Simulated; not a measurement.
# Al4P3Cl, r2SCAN: a self-consistent calculation at fixed positions

Program: an electronic-structure code (development build), plane waves with its own PAW datasets. The cell is a crystal's, with a point defect. It was generated, and needn't be a real material.

## Input

Lengths are in Å, energies in eV and positions fractional. Keys for the starting density, mixing and convergence are left out.

```yaml
crystal:
  lattice:
    - [-5.215806, 2.579941, 2.431525]
    - [2.719518, -2.712467, 5.218806]
    - [2.628238, 2.620803, -0.000192]
  atoms:
    - { symbol: Al, position: [0.021147, 0.996087, 0.931106] }
    - { symbol: Al, position: [0.009374, 0.505444, 0.454797] }
    - { symbol: Al, position: [0.46463, 0.769724, 0.284067] }
    - { symbol: Al, position: [0.502751, 0.280184, 0.74197] }
    - { symbol: P, position: [0.206896, 0.380856, 0.118951] }
    - { symbol: P, position: [0.269253, 0.864474, 0.640061] }
    - { symbol: Cl, position: [0.762123, 0.112117, 0.370841] }
    - { symbol: P, position: [0.753983, 0.652164, 0.859253] }
kpoints:
  mp_grid: { grid: [3, 3, 5], shift: [0.0, 0.0, 0.5] }
magnetization:
  spin_polarized: false
scf:
  occupations: { method: gaussian, width: 0.0276 }
  lower_state_search: "off"
hamiltonian:
  pseudopotentials: { kind: paw }
  xc: r2scan
basis:
  ecutwfc: 500
```

## Result

- Free energy: -5524.9005 eV per cell, -690.6126 eV per atom (its zero depends on the PAW datasets)
- Energy extrapolated to zero smearing: -5524.8994 eV per cell
- Valence electrons: 34
- k-points at the start of the run: 23
- Spin: not polarised

Electrons near each atom are the smooth valence density's integral over a sphere (radii in Å: Al 1.40, P 1.39, Cl 1.28). The spheres may overlap, only waves up to 11 Å⁻¹ are summed, and the values aren't ionic charges.

| Atom | Electrons |
|---|---|
| Al 1 | 2.06 |
| Al 2 | 2.14 |
| Al 3 | 2.18 |
| Al 4 | 1.83 |
| P 5 | 4.72 |
| P 6 | 4.83 |
| Cl 7 | 6.32 |
| P 8 | 4.57 |

Long-wave Fourier components of the smooth valence density, as its integral over the cell times exp(-iG·r), in electrons:

| h k l | d, Å | Re | Im |
|---|---|---|---|
| 0 1 0 | 6.325 | 1.69 | -0.04 |
| 1 0 0 | 5.879 | 1.14 | 1.23 |
| 1 -1 0 | 4.865 | -1.85 | 3.05 |
| 1 1 0 | 3.904 | 0.59 | 1.00 |
| 1 0 -1 | 3.542 | -0.57 | -0.66 |
| 0 0 1 | 3.537 | -1.37 | -0.76 |
| 1 -1 -1 | 3.182 | -1.01 | -2.49 |
| 0 1 -1 | 3.175 | 0.49 | 1.24 |
| 0 2 0 | 3.163 | -0.15 | -1.19 |
| 1 -2 0 | 3.078 | -7.17 | 0.41 |
| 1 1 -1 | 3.006 | -7.24 | -0.25 |
| 0 1 1 | 3.006 | -7.29 | -0.10 |
| 2 0 0 | 2.939 | -6.69 | 0.10 |
| 2 -1 0 | 2.919 | -0.71 | 0.83 |

This state isn't known to be the ground state.
